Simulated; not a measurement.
# Fe2O6La2, r2SCAN +U: a self-consistent calculation at fixed positions

Program: an electronic-structure code (development build), plane waves with its own PAW datasets. The cell matches entry 1542144 of the Crystallography Open Database, at 0.981 times its volume per atom.

## Input

Lengths are in Å, energies in eV and positions fractional. Keys for the starting density, mixing and convergence are left out.

```yaml
crystal:
  lattice:
    - [3.86519836, 3.86519836, 0.0]
    - [3.86519836, -3.86519836, 0.0]
    - [0.0, 0.0, 3.86519836]
  atoms:
    - { symbol: Fe, position: [0.0, 0.5, 0.5], spin: 4.0 }
    - { symbol: Fe, position: [0.5, 0.0, 0.5], spin: -4.0 }
    - { symbol: O, position: [0.0, 0.5, 0.0] }
    - { symbol: O, position: [0.5, 0.0, 0.0] }
    - { symbol: O, position: [0.25, 0.75, 0.5] }
    - { symbol: O, position: [0.75, 0.25, 0.5] }
    - { symbol: O, position: [0.25, 0.25, 0.5] }
    - { symbol: O, position: [0.75, 0.75, 0.5] }
    - { symbol: La, position: [0.0, 0.0, 0.0] }
    - { symbol: La, position: [0.5, 0.5, 0.0] }
kpoints:
  mp_grid: { grid: [4, 4, 5], shift: [0.0, 0.0, 0.5] }
magnetization:
  spin_polarized: true
scf:
  occupations: { method: fermi_dirac, width: 0.025 }
hamiltonian:
  pseudopotentials: { kind: paw }
  xc: r2scan
  hubbard:
    projectors: all-electron-ortho-atomic
    sites: [{ species: Fe, l: d, u_eff: 4.27 }]
basis:
  ecutwfc: 500
```

## Result

- Free energy: -24920.8169 eV per cell, -2492.0817 eV per atom (its zero depends on the PAW datasets)
- Energy extrapolated to zero smearing: -24920.8169 eV per cell
- Valence electrons: 90
- k-points at the start of the run: 18
- Spin: collinear
- Total spin moment of the cell: about 0.0 μB

Electrons near each atom are the smooth valence density's integral over a sphere (radii in Å: Fe 1.40, O 0.95, La 1.40). The spheres may overlap, only waves up to 11 Å⁻¹ are summed, and the values aren't ionic charges. The spin moments are the program's own, from other spheres that don't overlap.

| Atom | Electrons | Spin moment, μB |
|---|---|---|
| Fe 1 | 16.53 | 3.94 |
| Fe 2 | 16.53 | -3.94 |
| O 3 | 5.81 | 0.16 |
| O 4 | 5.81 | -0.16 |
| O 5 | 5.81 | 0.00 |
| O 6 | 5.81 | 0.00 |
| O 7 | 5.81 | 0.00 |
| O 8 | 5.81 | 0.00 |
| La 9 | 8.06 | 0.00 |
| La 10 | 8.06 | 0.00 |

Long-wave Fourier components of the smooth valence density, as the integral over the cell of the density times exp(-iG·r), in electrons:

| h k l | d, Å | Re | Im |
|---|---|---|---|
| 0 0 1 | 3.865 | -24.1 | 0.00 |
| 1 1 0 | 3.865 | -24.1 | 0.00 |
| 1 -1 0 | 3.865 | -24.1 | 0.00 |
| 0 2 0 | 2.733 | 19.3 | 0.00 |
| 1 1 1 | 2.733 | 19.3 | 0.00 |
| 1 1 -1 | 2.733 | 19.3 | 0.00 |
| 1 -1 1 | 2.733 | 19.3 | 0.00 |
| 1 -1 -1 | 2.733 | 19.3 | 0.00 |
| 2 0 0 | 2.733 | 19.3 | 0.00 |
| 0 2 1 | 2.232 | 6.99 | 0.00 |
| 0 2 -1 | 2.232 | 6.99 | 0.00 |
| 2 0 1 | 2.232 | 6.99 | 0.00 |
| 2 0 -1 | 2.232 | 6.99 | 0.00 |
| 0 0 2 | 1.933 | 36.0 | 0.00 |

This state isn't known to be the ground state.
